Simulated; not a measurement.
# Tl6CsBr, r2SCAN: a self-consistent calculation at fixed positions

Program: an electronic-structure code (development build), plane waves with its own PAW datasets. The cell is a known structure type with other elements put in, then strained and with its atoms displaced. It was generated, and needn't be a real material.

## Input

Lengths are in Å, energies in eV and positions fractional. Keys for the starting density, mixing and convergence are left out.

```yaml
crystal:
  lattice:
    - [6.275424, 0.116655, -0.161617]
    - [-0.594597, 6.558711, 0.178502]
    - [-0.884564, -0.69339, 6.061102]
  atoms:
    - { symbol: Tl, position: [0.077743, 0.798602, 0.705396] }
    - { symbol: Tl, position: [0.701147, 0.070638, 0.805164] }
    - { symbol: Tl, position: [0.809091, 0.706692, 0.078242] }
    - { symbol: Tl, position: [0.923601, 0.189865, 0.30395] }
    - { symbol: Tl, position: [0.2917, 0.912168, 0.171281] }
    - { symbol: Tl, position: [0.188653, 0.303219, 0.924085] }
    - { symbol: Cs, position: [0.494478, 0.508517, 0.509419] }
    - { symbol: Br, position: [0.998646, 0.989893, 0.002359] }
kpoints:
  mp_grid: { grid: [3, 3, 3], shift: [0.0, 0.0, 0.0] }
magnetization:
  spin_polarized: false
scf:
  occupations: { method: gaussian, width: 0.139 }
  lower_state_search: "off"
hamiltonian:
  pseudopotentials: { kind: paw }
  xc: r2scan
basis:
  ecutwfc: 500
```

## Result

- Free energy: -77215.9373 eV per cell, -9651.9922 eV per atom (its zero depends on the PAW datasets)
- Energy extrapolated to zero smearing: -77215.9338 eV per cell
- Valence electrons: 94
- k-points at the start of the run: 14
- Spin: not polarised

Electrons near each atom are the smooth valence density's integral over a sphere (radii in Å: Tl 1.40, Cs 1.40, Br 1.40). The spheres may overlap, only waves up to 11 Å⁻¹ are summed, and the values aren't ionic charges.

| Atom | Electrons |
|---|---|
| Tl 1 | 11.56 |
| Tl 2 | 11.68 |
| Tl 3 | 11.58 |
| Tl 4 | 11.49 |
| Tl 5 | 11.83 |
| Tl 6 | 11.43 |
| Cs 7 | 6.70 |
| Br 8 | 8.08 |

Long-wave Fourier components of the smooth valence density, as its integral over the cell times exp(-iG·r), in electrons:

| h k l | d, Å | Re | Im |
|---|---|---|---|
| 0 1 0 | 6.546 | 19.3 | 2.29 |
| 1 0 0 | 6.163 | 20.2 | -0.34 |
| 0 0 1 | 6.051 | 20.4 | 1.01 |
| 1 0 -1 | 4.760 | 9.05 | -0.53 |
| 1 -1 0 | 4.694 | 8.58 | 1.34 |
| 0 1 -1 | 4.648 | 10.1 | 1.75 |
| 1 1 0 | 4.306 | 8.36 | 1.38 |
| 0 1 1 | 4.264 | 8.64 | 1.28 |
| 1 0 1 | 3.980 | 7.67 | -1.90 |
| 1 1 -1 | 3.852 | 7.87 | 0.88 |
| 1 -1 -1 | 3.847 | 7.08 | -0.52 |
| 1 -1 1 | 3.584 | 6.90 | -1.94 |
| 0 2 0 | 3.273 | -9.27 | 0.82 |
| 1 1 1 | 3.243 | -38.0 | -1.01 |

This state isn't known to be the ground state.
